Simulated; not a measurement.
# Na2I4, a composed functional: a self-consistent calculation at fixed positions

Program: an electronic-structure code (development build), plane waves with its own PAW datasets. The cell is a known structure type with other elements put in, at an estimated volume. It was generated, and needn't be a real material.

## Input

Lengths are in Å, energies in eV and positions fractional. Keys for the starting density, mixing and convergence are left out.

```yaml
crystal:
  lattice:
    - [4.17411, 0.0, 0.0]
    - [-2.087055, 3.614887, 0.0]
    - [0.0, 0.0, 13.457567]
  atoms:
    - { symbol: Na, position: [0.33333, 0.66667, 0.0] }
    - { symbol: Na, position: [0.66666, 0.33333, 0.5] }
    - { symbol: I, position: [0.33333, 0.66667, 0.375] }
    - { symbol: I, position: [0.66666, 0.33333, 0.875] }
    - { symbol: I, position: [0.0, 0.0, 0.625] }
    - { symbol: I, position: [0.0, 0.0, 0.125] }
kpoints:
  mp_grid: { grid: [3, 3, 1], shift: [0, 0, 0] }
magnetization:
  spin_polarized: false
scf:
  occupations: { method: gaussian, width: 0.0217 }
hamiltonian:
  pseudopotentials: { kind: paw }
  xc: { preset: r2scan0, exx: 0.154 }
basis:
  ecutwfc: 500
```

## Result

The hybrid ran on the mesh above. Its free energy and density were then corrected to a 5×5×2 mesh, by adding the change that an r2SCAN run showed between the two meshes.

- Free energy: -33092.4421 eV per cell, -5515.4070 eV per atom (its zero depends on the PAW datasets)
- Valence electrons: 86
- k-points at the start of the run: 3
- Spin: not polarised

Electrons near each atom are the smooth valence density's integral over a sphere (radii in Å: Na 1.40, I 1.40). The spheres may overlap, only waves up to 11 Å⁻¹ are summed, and the values aren't ionic charges.

| Atom | Electrons |
|---|---|
| Na 1 | 8.40 |
| Na 2 | 8.40 |
| I 3 | 15.04 |
| I 4 | 15.04 |
| I 5 | 15.04 |
| I 6 | 15.04 |

Long-wave Fourier components of the smooth valence density, as its integral over the cell times exp(-iG·r), in electrons:

| h k l | d, Å | Re | Im |
|---|---|---|---|
| 0 0 2 | 6.729 | 16.4 | 0.00 |
| 0 1 0 | 3.615 | 4.54 | 0.00 |
| 1 0 0 | 3.615 | 4.54 | 0.00 |
| 1 -1 0 | 3.615 | 4.54 | 0.00 |
| 0 1 1 | 3.491 | 13.9 | -1.78 |
| 0 1 -1 | 3.491 | -13.9 | -1.78 |
| 1 0 1 | 3.491 | -13.9 | 1.78 |
| 1 0 -1 | 3.491 | 13.9 | 1.78 |
| 1 -1 1 | 3.491 | 13.9 | -1.78 |
| 1 -1 -1 | 3.491 | -13.9 | -1.78 |
| 0 0 4 | 3.364 | -30.2 | 0.00 |
| 0 1 2 | 3.184 | -6.77 | -31.8 |
| 0 1 -2 | 3.184 | -6.77 | 31.8 |
| 1 0 2 | 3.184 | -6.77 | -31.8 |

This state isn't known to be the ground state.
